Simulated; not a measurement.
# Mn2O4, a composed functional: a self-consistent calculation at fixed positions

Program: an electronic-structure code (development build), plane waves with its own PAW datasets. The cell is strained, with displaced atoms. It was generated, and needn't be a real material.

## Input

Lengths are in Å, energies in eV and positions fractional. Keys for the starting density, mixing and convergence are left out.

```yaml
crystal:
  lattice:
    - [4.185333, 0.033107, -0.016522]
    - [0.033107, 4.40172, -0.117478]
    - [-0.010752, -0.076448, 2.927808]
  atoms:
    - { symbol: Mn, position: [0.005066, 0.010509, 0.029645], spin: 4.5 }
    - { symbol: Mn, position: [0.50029, 0.52896, 0.486086], spin: 4.5 }
    - { symbol: O, position: [0.280845, 0.320205, 0.924066], spin: 0.0 }
    - { symbol: O, position: [0.204639, 0.768249, 0.53233], spin: 0.0 }
    - { symbol: O, position: [0.717407, 0.661209, 0.961585], spin: 0.0 }
    - { symbol: O, position: [0.777663, 0.227116, 0.516802], spin: 0.0 }
kpoints:
  mp_grid: { grid: [4, 4, 6], shift: [0, 0, 0] }
magnetization:
  spin_polarized: true
scf:
  occupations: { method: fermi_dirac, width: 0.0619 }
hamiltonian:
  pseudopotentials: { kind: paw }
  xc: { preset: r2scan0, exx: 0.19 }
basis:
  ecutwfc: 500
```

## Result

- Free energy: -10076.9198 eV per cell, -1679.4866 eV per atom (its zero depends on the PAW datasets)
- Energy extrapolated to zero smearing: -10076.9198 eV per cell
- Valence electrons: 54
- k-points at the start of the run: 52
- Spin: collinear
- Total spin moment of the cell: about 6.0 μB

Electrons near each atom are the smooth valence density's integral over a sphere (radii in Å: Mn 1.40, O 0.95). The spheres may overlap, only waves up to 11 Å⁻¹ are summed, and the values aren't ionic charges. The spin moments are the program's own, from other spheres that don't overlap.

| Atom | Electrons | Spin moment, μB |
|---|---|---|
| Mn 1 | 15.20 | 2.78 |
| Mn 2 | 17.13 | 2.24 |
| O 3 | 5.80 | 0.02 |
| O 4 | 5.93 | 0.00 |
| O 5 | 5.86 | -0.02 |
| O 6 | 5.81 | -0.05 |

Long-wave Fourier components of the smooth valence density, as its integral over the cell times exp(-iG·r), in electrons:

| h k l | d, Å | Re | Im |
|---|---|---|---|
| 0 1 0 | 4.397 | -3.56 | 1.07 |
| 1 0 0 | 4.185 | 0.27 | -0.24 |
| 1 1 0 | 3.054 | 22.1 | -2.67 |
| 1 -1 0 | 3.009 | 20.1 | 1.38 |
| 0 0 1 | 2.925 | -0.64 | 1.74 |
| 0 1 -1 | 2.497 | 12.6 | -0.10 |
| 1 0 -1 | 2.405 | 13.1 | 0.97 |
| 1 0 1 | 2.389 | 15.2 | -1.21 |
| 0 1 1 | 2.378 | 13.1 | -3.90 |
| 0 2 0 | 2.198 | 5.32 | -4.60 |
| 1 1 -1 | 2.158 | -10.7 | 2.72 |
| 1 -1 1 | 2.130 | 12.3 | -2.16 |
| 2 0 0 | 2.092 | 3.86 | -1.25 |
| 1 1 1 | 2.070 | -11.5 | -3.13 |

This state isn't known to be the ground state.
